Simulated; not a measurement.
# MgSbCu, HSE06: a self-consistent calculation at fixed positions

Program: an electronic-structure code (development build), plane waves with its own PAW datasets. The cell is a crystal's, with a point defect. It was generated, and needn't be a real material.

## Input

Lengths are in Å, energies in eV and positions fractional. Keys for the starting density, mixing and convergence are left out.

```yaml
crystal:
  lattice:
    - [0.00263, 3.134669, 3.139003]
    - [3.141325, -0.000261, 3.141894]
    - [3.140289, 3.136524, 0.000775]
  atoms:
    - { symbol: Mg, position: [0.989936, 0.930038, 0.064913] }
    - { symbol: Sb, position: [0.562122, 0.53415, 0.475568] }
    - { symbol: Cu, position: [0.316358, 0.247442, 0.203483], spin: 1.0 }
kpoints:
  mp_grid: { grid: [3, 3, 3], shift: [0, 0, 0] }
magnetization:
  spin_polarized: true
scf:
  occupations: { method: fermi_dirac }
hamiltonian:
  pseudopotentials: { kind: paw }
  xc: hse06
basis:
  ecutwfc: 420
```

## Result

The hybrid ran on the mesh above. Its free energy and density were then corrected to a 5×5×5 mesh, by adding the change that a PBE run showed between the two meshes.

- Free energy: -15037.4741 eV per cell, -5012.4914 eV per atom (its zero depends on the PAW datasets)
- Valence electrons: 44
- k-points at the start of the run: 14
- Spin: collinear, with every site's spin moment under 0.01 μB

Electrons near each atom are the smooth valence density's integral over a sphere (radii in Å: Mg 1.40, Sb 1.40, Cu 1.40). The spheres may overlap, only waves up to 11 Å⁻¹ are summed, and the values aren't ionic charges.

| Atom | Electrons |
|---|---|
| Mg 1 | 9.04 |
| Sb 2 | 13.30 |
| Cu 3 | 18.71 |

Long-wave Fourier components of the smooth valence density, as the integral over the cell of the density times exp(-iG·r), in electrons:

| h k l | d, Å | Re | Im |
|---|---|---|---|
| 0 1 0 | 3.626 | -2.94 | -10.3 |
| 1 1 1 | 3.625 | 0.06 | 20.9 |
| 0 0 1 | 3.624 | 1.39 | -19.7 |
| 1 0 0 | 3.621 | -8.31 | -9.97 |
| 1 1 0 | 3.140 | 0.11 | 4.11 |
| 0 1 1 | 3.139 | 2.20 | -4.87 |
| 1 0 1 | 3.136 | 0.94 | -2.75 |
| 1 2 1 | 2.221 | 22.6 | -2.04 |
| 0 1 -1 | 2.220 | 21.9 | -1.11 |
| 1 1 2 | 2.219 | 24.3 | -1.56 |
| 1 0 -1 | 2.219 | 20.3 | -8.61 |
| 2 1 1 | 2.218 | 21.0 | -10.1 |
| 1 -1 0 | 2.218 | 23.2 | -8.54 |
| 1 2 0 | 1.894 | 3.66 | 18.5 |

This state isn't known to be the ground state.
